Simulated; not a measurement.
# Pt3La, r2SCAN: a self-consistent calculation at fixed positions

Program: an electronic-structure code (development build), plane waves with its own PAW datasets. The cell is a known structure type with other elements put in, then strained and with its atoms displaced. It was generated, and needn't be a real material.

## Input

Lengths are in Å, energies in eV and positions fractional. Keys for the starting density, mixing and convergence are left out.

```yaml
crystal:
  lattice:
    - [4.065011, 0.022714, 0.010161]
    - [0.022714, 4.133889, -0.022112]
    - [0.010161, -0.022112, 4.065239]
  atoms:
    - { symbol: Pt, position: [0.988555, 0.497149, 0.483221] }
    - { symbol: Pt, position: [0.493249, 0.002037, 0.485125] }
    - { symbol: Pt, position: [0.506938, 0.497732, 0.001505] }
    - { symbol: La, position: [0.98573, 0.027034, 0.022961] }
kpoints:
  mp_grid: { grid: [5, 4, 5], shift: [0.5, 0.5, 0.5] }
magnetization:
  spin_polarized: false
scf:
  occupations: { method: fermi_dirac }
  lower_state_search: "off"
hamiltonian:
  pseudopotentials: { kind: paw }
  xc: r2scan
basis:
  ecutwfc: 500
```

## Result

- Free energy: -43877.9438 eV per cell, -10969.4859 eV per atom (its zero depends on the PAW datasets)
- Energy extrapolated to zero smearing: -43877.9005 eV per cell
- Valence electrons: 65
- k-points at the start of the run: 50
- Spin: not polarised

Electrons near each atom are the smooth valence density's integral over a sphere (radii in Å: Pt 1.40, La 1.40). The spheres may overlap, only waves up to 11 Å⁻¹ are summed, and the values aren't ionic charges.

| Atom | Electrons |
|---|---|
| Pt 1 | 17.16 |
| Pt 2 | 17.16 |
| Pt 3 | 17.15 |
| La 4 | 8.66 |

Long-wave Fourier components of the smooth valence density, as its integral over the cell times exp(-iG·r), in electrons:

| h k l | d, Å | Re | Im |
|---|---|---|---|
| 0 1 0 | 4.133 | -7.49 | -1.69 |
| 0 0 1 | 4.065 | -7.33 | -3.73 |
| 1 0 0 | 4.065 | -7.43 | 1.55 |
| 1 1 0 | 2.914 | -6.75 | -1.89 |
| 0 1 -1 | 2.914 | -6.75 | -0.15 |
| 0 1 1 | 2.883 | -6.98 | -0.78 |
| 1 -1 0 | 2.882 | -6.86 | -0.78 |
| 1 0 1 | 2.882 | -6.66 | -0.08 |
| 1 0 -1 | 2.867 | -6.83 | 1.06 |
| 1 1 -1 | 2.373 | 27.4 | -0.68 |
| 1 1 1 | 2.364 | 27.0 | 1.80 |
| 1 -1 1 | 2.364 | 27.0 | 2.26 |
| 1 -1 -1 | 2.339 | 26.6 | -0.26 |
| 0 2 0 | 2.067 | 21.7 | -0.23 |

This state isn't known to be the ground state.
